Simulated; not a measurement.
# LaO4BrBi2, PBE: a self-consistent calculation at fixed positions

Program: an electronic-structure code (development build), plane waves with its own PAW datasets. The cell is a known structure type with other elements put in, at an estimated volume. It was generated, and needn't be a real material.

## Input

Lengths are in Å, energies in eV and positions fractional. Keys for the starting density, mixing and convergence are left out.

```yaml
crystal:
  lattice:
    - [3.919995, 0.0, 0.0]
    - [0.0, 3.919995, 0.0]
    - [0.0, 0.0, 9.251252]
  atoms:
    - { symbol: La, position: [0.0, 0.0, 0.0] }
    - { symbol: O, position: [0.5, 0.0, 0.846] }
    - { symbol: O, position: [0.0, 0.5, 0.846] }
    - { symbol: O, position: [0.5, 0.0, 0.154] }
    - { symbol: O, position: [0.0, 0.5, 0.154] }
    - { symbol: Br, position: [0.0, 0.0, 0.5] }
    - { symbol: Bi, position: [0.5, 0.5, 0.7271] }
    - { symbol: Bi, position: [0.5, 0.5, 0.2729] }
kpoints:
  mp_grid: { grid: [5, 5, 2], shift: [0.0, 0.0, 0.0] }
magnetization:
  spin_polarized: false
scf:
  occupations: { method: fermi_dirac, width: 0.0157 }
  lower_state_search: "off"
hamiltonian:
  pseudopotentials: { kind: paw }
  xc: pbe
basis:
  ecutwfc: 420
```

## Result

- Free energy: -36101.4610 eV per cell, -4512.6826 eV per atom (its zero depends on the PAW datasets)
- Energy extrapolated to zero smearing: -36101.4610 eV per cell
- Valence electrons: 72
- k-points at the start of the run: 12
- Spin: not polarised

Electrons near each atom are the smooth valence density's integral over a sphere (radii in Å: La 1.40, O 0.95, Br 1.40, Bi 1.40). The spheres may overlap, only waves up to 11 Å⁻¹ are summed, and the values aren't ionic charges.

| Atom | Electrons |
|---|---|
| La 1 | 8.39 |
| O 2 | 5.71 |
| O 3 | 5.71 |
| O 4 | 5.71 |
| O 5 | 5.71 |
| Br 6 | 6.07 |
| Bi 7 | 12.71 |
| Bi 8 | 12.71 |

Long-wave Fourier components of the smooth valence density, as its integral over the cell times exp(-iG·r), in electrons:

| h k l | d, Å | Re | Im |
|---|---|---|---|
| 0 0 1 | 9.251 | 12.6 | 0.00 |
| 0 0 2 | 4.626 | -16.9 | 0.00 |
| 0 1 0 | 3.920 | -9.42 | 0.00 |
| 1 0 0 | 3.920 | -9.42 | 0.00 |
| 0 1 1 | 3.609 | 4.34 | 0.00 |
| 0 1 -1 | 3.609 | 4.34 | 0.00 |
| 1 0 1 | 3.609 | 4.34 | 0.00 |
| 1 0 -1 | 3.609 | 4.34 | 0.00 |
| 0 0 3 | 3.084 | -9.88 | 0.00 |
| 0 1 2 | 2.991 | 21.9 | 0.00 |
| 0 1 -2 | 2.991 | 21.9 | 0.00 |
| 1 0 2 | 2.991 | 21.9 | 0.00 |
| 1 0 -2 | 2.991 | 21.9 | 0.00 |
| 1 1 0 | 2.772 | 3.14 | 0.00 |

This state isn't known to be the ground state.
